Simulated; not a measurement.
# YBa2Cu4O8, PBE: a self-consistent calculation at fixed positions

Program: an electronic-structure code (development build), plane waves with its own PAW datasets. The cell matches entry 1000031 of the Crystallography Open Database, at 1.027 times its volume per atom.

## Input

Lengths are in Å, energies in eV and positions fractional. Keys for the starting density, mixing and convergence are left out.

```yaml
crystal:
  lattice:
    - [-3.87432018, 0.0, 0.0]
    - [0.0, -1.95259603, 13.73642327]
    - [0.0, 1.95259603, 13.73642327]
  symmetry: { detect: false, time_reversal: true }
  atoms:
    - { symbol: "Y", position: [0.5, 0.5, 0.5] }
    - { symbol: Ba, position: [0.5, 0.63502, 0.63502] }
    - { symbol: Ba, position: [0.5, 0.36498, 0.36498] }
    - { symbol: Cu, position: [0.0, 0.21296, 0.21296], spin: 1.0 }
    - { symbol: Cu, position: [0.0, 0.78704, 0.78704], spin: 1.0 }
    - { symbol: Cu, position: [0.0, 0.06138, 0.06138], spin: 1.0 }
    - { symbol: Cu, position: [0.0, 0.93862, 0.93862], spin: 1.0 }
    - { symbol: O, position: [0.0, 0.14562, 0.14562] }
    - { symbol: O, position: [0.0, 0.85438, 0.85438] }
    - { symbol: O, position: [0.5, 0.05253, 0.05253] }
    - { symbol: O, position: [0.5, 0.94747, 0.94747] }
    - { symbol: O, position: [0.0, 0.55214, 0.55214] }
    - { symbol: O, position: [0.0, 0.44786, 0.44786] }
    - { symbol: O, position: [0.0, 0.71822, 0.71822] }
    - { symbol: O, position: [0.0, 0.28178, 0.28178] }
kpoints:
  mp_grid: { grid: [5, 5, 5], shift: [0.5, 0.5, 0.5] }
magnetization:
  spin_polarized: true
scf:
  occupations: { method: cold, width: 0.0222 }
  lower_state_search: standard
hamiltonian:
  pseudopotentials: { kind: paw }
  xc: pbe
basis:
  ecutwfc: 420
```

## Result

- Free energy: -46793.1959 eV per cell, -3119.5464 eV per atom (its zero depends on the PAW datasets)
- Energy extrapolated to zero smearing: -46793.1960 eV per cell
- Valence electrons: 155
- k-points at the start of the run: 63
- Spin: collinear
- Total spin moment of the cell: about 0.5 μB

Electrons near each atom are the smooth valence density's integral over a sphere (radii in Å: Y 1.40, Ba 1.40, Cu 1.40, O 0.95). The spheres may overlap, only waves up to 11 Å⁻¹ are summed, and the values aren't ionic charges. The spin moments are the program's own, from other spheres that don't overlap.

| Atom | Electrons | Spin moment, μB |
|---|---|---|
| Y 1 | 8.92 | 0.00 |
| Ba 2 | 7.37 | 0.00 |
| Ba 3 | 7.37 | 0.00 |
| Cu 4 | 19.28 | 0.09 |
| Cu 5 | 19.28 | 0.09 |
| Cu 6 | 19.05 | 0.07 |
| Cu 7 | 19.05 | 0.07 |
| O 8 | 5.62 | 0.02 |
| O 9 | 5.62 | 0.02 |
| O 10 | 5.68 | 0.01 |
| O 11 | 5.68 | 0.01 |
| O 12 | 5.67 | 0.02 |
| O 13 | 5.67 | 0.02 |
| O 14 | 5.62 | 0.02 |
| O 15 | 5.62 | 0.02 |

Long-wave Fourier components of the smooth valence density, as its integral over the cell times exp(-iG·r), in electrons:

| h k l | d, Å | Re | Im |
|---|---|---|---|
| 0 1 1 | 13.736 | 6.35 | 0.00 |
| 0 2 2 | 6.868 | 20.0 | 0.00 |
| 0 3 3 | 4.579 | -21.0 | 0.00 |
| 1 0 0 | 3.874 | 67.1 | 0.00 |
| 0 0 1 | 3.866 | 27.6 | 0.00 |
| 0 1 0 | 3.866 | 27.6 | 0.00 |
| 1 1 1 | 3.729 | -22.6 | 0.00 |
| 1 -1 -1 | 3.729 | -22.6 | 0.00 |
| 0 1 2 | 3.592 | -9.83 | 0.00 |
| 0 2 1 | 3.592 | -9.83 | 0.00 |
| 0 4 4 | 3.434 | -37.7 | 0.00 |
| 1 2 2 | 3.374 | 19.4 | 0.00 |
| 1 -2 -2 | 3.374 | 19.4 | 0.00 |
| 0 2 3 | 3.183 | 5.41 | 0.00 |

This state isn't known to be the ground state.
